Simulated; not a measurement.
# Ni5Eu, PBE with spin-orbit coupling: a self-consistent calculation at fixed positions

Program: an electronic-structure code (development build), plane waves with its own PAW datasets. The cell matches entry 1525029 of the Crystallography Open Database, at 1.040 times its volume per atom.

## Input

Lengths are in Å, energies in eV and positions fractional. Keys for the starting density, mixing and convergence are left out.

```yaml
crystal:
  lattice:
    - [4.97017244, 0.0, 0.0]
    - [-2.48508622, 4.30429093, 0.0]
    - [0.0, 0.0, 4.00045684]
  atoms:
    - { symbol: Ni, position: [0.5, 0.0, 0.5], spin: 2, spin_axis: [-0.32366, 0.91677, 0.23403] }
    - { symbol: Ni, position: [0.5, 0.5, 0.5], spin: 2, spin_axis: [-0.32366, 0.91677, 0.23403] }
    - { symbol: Ni, position: [0.0, 0.5, 0.5], spin: 2, spin_axis: [-0.32366, 0.91677, 0.23403] }
    - { symbol: Eu, position: [0.0, 0.0, 0.0], spin: 7, spin_axis: [-0.32366, 0.91677, 0.23403] }
    - { symbol: Ni, position: [0.3333, 0.6667, 0.0], spin: 2, spin_axis: [-0.32366, 0.91677, 0.23403] }
    - { symbol: Ni, position: [0.6666, 0.3333, 0.0], spin: 2, spin_axis: [-0.32366, 0.91677, 0.23403] }
kpoints:
  mp_grid: { grid: [4, 4, 5], shift: [0.0, 0.0, 0.0] }
magnetization:
  noncollinear: true
  spin_orbit: true
scf:
  occupations: { method: fermi_dirac, width: 0.0222 }
hamiltonian:
  pseudopotentials: { kind: paw_fr }
  xc: pbe
basis:
  ecutwfc: 420
```

## Result

- Free energy: -37976.9636 eV per cell, -6329.4939 eV per atom (its zero depends on the PAW datasets)
- Energy extrapolated to zero smearing: -37976.9511 eV per cell
- Valence electrons: 107
- k-points at the start of the run: 80
- Spin: spinor wavefunctions
- Total spin moment of the cell: about (0.0, 0.0, -4.4) μB

Electrons near each atom are the smooth valence density's integral over a sphere (radii in Å: Ni 1.38, Eu 1.40). The spheres may overlap, only waves up to 11 Å⁻¹ are summed, and the values aren't ionic charges. The spin moments are the program's own, under a smooth weight round each atom that overlaps its neighbours', so an atom can show some of a neighbour's spin and they needn't add up to the total.

| Atom | Electrons | Spin moment (x, y, z), μB |
|---|---|---|
| Ni 1 | 17.81 | 0.00, 0.00, 0.48 |
| Ni 2 | 17.81 | 0.00, 0.00, 0.48 |
| Ni 3 | 17.81 | 0.00, 0.00, 0.48 |
| Eu 4 | 14.87 | 0.00, 0.00, -6.15 |
| Ni 5 | 17.77 | 0.00, 0.00, 0.43 |
| Ni 6 | 17.77 | 0.00, 0.00, 0.43 |

Long-wave Fourier components of the smooth valence density, as its integral over the cell times exp(-iG·r), in electrons:

| h k l | d, Å | Re | Im |
|---|---|---|---|
| 1 0 0 | 4.304 | -18.7 | 0.00 |
| 1 -1 0 | 4.304 | -18.7 | 0.00 |
| 0 1 0 | 4.304 | -18.7 | 0.00 |
| 0 0 1 | 4.000 | -3.20 | 0.00 |
| 1 0 1 | 2.930 | 9.45 | 0.00 |
| 1 0 -1 | 2.930 | 9.45 | 0.00 |
| 1 -1 1 | 2.930 | 9.45 | 0.00 |
| 1 -1 -1 | 2.930 | 9.45 | 0.00 |
| 0 1 1 | 2.930 | 9.45 | 0.00 |
| 0 1 -1 | 2.930 | 9.45 | 0.00 |
| 2 -1 0 | 2.485 | 20.1 | 0.02 |
| 1 1 0 | 2.485 | 20.1 | 0.01 |
| 1 -2 0 | 2.485 | 20.1 | 0.01 |
| 2 0 0 | 2.152 | 28.7 | -0.01 |

This state isn't known to be the ground state.
